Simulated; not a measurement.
# HfReN6Ba2, r2SCAN: a self-consistent calculation at fixed positions

Program: an electronic-structure code (development build), plane waves with its own PAW datasets. The cell is a known structure type with other elements put in, at an estimated volume. It was generated, and needn't be a real material.

## Input

Lengths are in Å, energies in eV and positions fractional. Keys for the starting density, mixing and convergence are left out.

```yaml
crystal:
  lattice:
    - [0.0, 4.136813, 4.136813]
    - [4.136813, 0.0, 4.136813]
    - [4.136813, 4.136813, 0.0]
  atoms:
    - { symbol: Hf, position: [0.5, 0.5, 0.5] }
    - { symbol: Re, position: [0.0, 0.0, 0.0] }
    - { symbol: "N", position: [0.75, 0.25, 0.25] }
    - { symbol: "N", position: [0.25, 0.75, 0.25] }
    - { symbol: "N", position: [0.25, 0.75, 0.75] }
    - { symbol: "N", position: [0.75, 0.25, 0.75] }
    - { symbol: "N", position: [0.25, 0.25, 0.75] }
    - { symbol: "N", position: [0.75, 0.75, 0.25] }
    - { symbol: Ba, position: [0.25, 0.25, 0.25] }
    - { symbol: Ba, position: [0.75, 0.75, 0.75] }
kpoints:
  mp_grid: { grid: [4, 4, 4], shift: [0.0, 0.0, 0.0] }
magnetization:
  spin_polarized: false
scf:
  occupations: { method: fermi_dirac }
  lower_state_search: "off"
hamiltonian:
  pseudopotentials: { kind: paw }
  xc: r2scan
basis:
  ecutwfc: 500
```

## Result

- Free energy: -40856.3487 eV per cell, -4085.6349 eV per atom (its zero depends on the PAW datasets)
- Energy extrapolated to zero smearing: -40856.2244 eV per cell
- Valence electrons: 91
- k-points at the start of the run: 8
- Spin: not polarised

Electrons near each atom are the smooth valence density's integral over a sphere (radii in Å: Hf 1.40, Re 1.40, N 1.02, Ba 1.40). The spheres may overlap, only waves up to 11 Å⁻¹ are summed, and the values aren't ionic charges.

| Atom | Electrons |
|---|---|
| Hf 1 | 24.83 |
| Re 2 | 13.88 |
| N 3 | 4.82 |
| N 4 | 4.82 |
| N 5 | 4.82 |
| N 6 | 4.82 |
| N 7 | 4.82 |
| N 8 | 4.82 |
| Ba 9 | 7.43 |
| Ba 10 | 7.43 |

Long-wave Fourier components of the smooth valence density, as its integral over the cell times exp(-iG·r), in electrons:

| h k l | d, Å | Re | Im |
|---|---|---|---|
| 0 0 1 | 4.777 | -10.3 | 0.00 |
| 0 1 0 | 4.777 | -10.3 | 0.00 |
| 1 0 0 | 4.777 | -10.3 | 0.00 |
| 1 1 1 | 4.777 | -10.3 | 0.00 |
| 0 1 1 | 4.137 | 28.4 | 0.00 |
| 1 0 1 | 4.137 | 28.4 | 0.00 |
| 1 1 0 | 4.137 | 28.4 | 0.00 |
| 0 1 -1 | 2.925 | 24.7 | 0.00 |
| 1 0 -1 | 2.925 | 24.7 | 0.00 |
| 1 1 2 | 2.925 | 24.7 | 0.00 |
| 1 -1 0 | 2.925 | 24.7 | 0.00 |
| 1 2 1 | 2.925 | 24.7 | 0.00 |
| 2 1 1 | 2.925 | 24.7 | 0.00 |
| 0 1 2 | 2.495 | -8.79 | 0.00 |

This state isn't known to be the ground state.
